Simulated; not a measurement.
# ZnAlF5, a composed functional: a self-consistent calculation at fixed positions

Program: an electronic-structure code (development build), plane waves with its own PAW datasets. The cell is a known structure type with other elements put in, at an estimated volume. It was generated, and needn't be a real material.

## Input

Lengths are in Å, energies in eV and positions fractional. Keys for the starting density, mixing and convergence are left out.

```yaml
crystal:
  lattice:
    - [0.0, 0.0, 3.522362]
    - [3.612831, -3.043666, 1.761181]
    - [3.612831, 3.043666, -1.761181]
  atoms:
    - { symbol: Zn, position: [0.0, 0.0, 0.0] }
    - { symbol: Al, position: [0.0, 0.5, 0.5] }
    - { symbol: F, position: [0.0, 0.74, 0.74] }
    - { symbol: F, position: [0.0, 0.26, 0.26] }
    - { symbol: F, position: [0.5, 0.5, 0.5] }
    - { symbol: F, position: [0.71, 0.79, 0.21] }
    - { symbol: F, position: [0.29, 0.21, 0.79] }
kpoints:
  mp_grid: { grid: [6, 4, 4], shift: [0.5, 0.0, 0.0] }
magnetization:
  spin_polarized: false
scf:
  occupations: { method: fermi_dirac, width: 0.0207 }
  lower_state_search: "off"
hamiltonian:
  pseudopotentials: { kind: paw }
  xc: { exchange: r2scan, correlation: pbe }
basis:
  ecutwfc: 500
```

## Result

- Free energy: -7922.7850 eV per cell, -1131.8264 eV per atom (its zero depends on the PAW datasets)
- Energy extrapolated to zero smearing: -7922.7850 eV per cell
- Valence electrons: 50
- k-points at the start of the run: 30
- Spin: not polarised

Electrons near each atom are the smooth valence density's integral over a sphere (radii in Å: Zn 1.40, Al 1.40, F 0.96). The spheres may overlap, only waves up to 11 Å⁻¹ are summed, and the values aren't ionic charges.

| Atom | Electrons |
|---|---|
| Zn 1 | 11.49 |
| Al 2 | 5.63 |
| F 3 | 6.86 |
| F 4 | 6.86 |
| F 5 | 6.90 |
| F 6 | 6.84 |
| F 7 | 6.84 |

Long-wave Fourier components of the smooth valence density, as its integral over the cell times exp(-iG·r), in electrons:

| h k l | d, Å | Re | Im |
|---|---|---|---|
| 0 0 1 | 4.655 | 4.61 | 0.00 |
| 0 1 0 | 4.655 | 4.61 | 0.00 |
| 0 1 1 | 3.613 | 15.7 | 0.00 |
| 1 1 0 | 3.166 | 1.66 | 0.00 |
| 1 0 -1 | 3.166 | 1.66 | 0.00 |
| 1 0 0 | 3.049 | 11.6 | 0.00 |
| 1 1 -1 | 3.049 | 11.6 | 0.00 |
| 0 1 -1 | 3.044 | 15.8 | 0.00 |
| 1 0 -2 | 2.330 | -8.93 | 0.00 |
| 1 1 1 | 2.330 | -8.93 | 0.00 |
| 1 2 0 | 2.330 | -8.93 | 0.00 |
| 1 -1 -1 | 2.330 | -8.93 | 0.00 |
| 0 0 2 | 2.328 | -5.44 | 0.00 |
| 0 2 0 | 2.328 | -5.44 | 0.00 |

This state isn't known to be the ground state.
